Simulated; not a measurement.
# Au3Y, a composed functional: a self-consistent calculation at fixed positions

Program: an electronic-structure code (development build), plane waves with its own PAW datasets. The cell is a known structure type with other elements put in, at an estimated volume. It was generated, and needn't be a real material.

## Input

Lengths are in Å, energies in eV and positions fractional. Keys for the starting density, mixing and convergence are left out.

```yaml
crystal:
  lattice:
    - [4.293163, 0.0, 0.0]
    - [0.0, 4.293163, 0.0]
    - [0.0, 0.0, 4.293163]
  atoms:
    - { symbol: Au, position: [0.0, 0.5, 0.5] }
    - { symbol: Au, position: [0.5, 0.0, 0.5] }
    - { symbol: Au, position: [0.5, 0.5, 0.0] }
    - { symbol: "Y", position: [0.0, 0.0, 0.0] }
kpoints:
  mp_grid: { grid: [4, 4, 4], shift: [0.0, 0.0, 0.0] }
magnetization:
  spin_polarized: false
scf:
  occupations: { method: gaussian, width: 0.0728 }
  lower_state_search: "off"
hamiltonian:
  pseudopotentials: { kind: paw }
  xc:
    exchange: { pbe: { weight: 1.0, kappa: 0.948, mu: 0.2274 } }
    correlation: lda
basis:
  ecutwfc: 420
```

## Result

- Free energy: -43679.4021 eV per cell, -10919.8505 eV per atom (its zero depends on the PAW datasets)
- Energy extrapolated to zero smearing: -43679.3977 eV per cell
- Valence electrons: 68
- k-points at the start of the run: 10
- Spin: not polarised

Electrons near each atom are the smooth valence density's integral over a sphere (radii in Å: Au 1.40, Y 1.40). The spheres may overlap, only waves up to 11 Å⁻¹ are summed, and the values aren't ionic charges.

| Atom | Electrons |
|---|---|
| Au 1 | 17.93 |
| Au 2 | 17.93 |
| Au 3 | 17.93 |
| Y 4 | 8.89 |

Long-wave Fourier components of the smooth valence density, as the integral over the cell of the density times exp(-iG·r), in electrons:

| h k l | d, Å | Re | Im |
|---|---|---|---|
| 0 0 1 | 4.293 | -7.67 | 0.00 |
| 0 1 0 | 4.293 | -7.67 | 0.00 |
| 1 0 0 | 4.293 | -7.67 | 0.00 |
| 0 1 1 | 3.036 | -6.57 | 0.00 |
| 0 1 -1 | 3.036 | -6.57 | 0.00 |
| 1 0 1 | 3.036 | -6.57 | 0.00 |
| 1 0 -1 | 3.036 | -6.57 | 0.00 |
| 1 1 0 | 3.036 | -6.57 | 0.00 |
| 1 -1 0 | 3.036 | -6.57 | 0.00 |
| 1 1 1 | 2.479 | 33.0 | 0.00 |
| 1 1 -1 | 2.479 | 33.0 | 0.00 |
| 1 -1 1 | 2.479 | 33.0 | 0.00 |
| 1 -1 -1 | 2.479 | 33.0 | 0.00 |
| 0 0 2 | 2.147 | 27.0 | 0.00 |

This state isn't known to be the ground state.
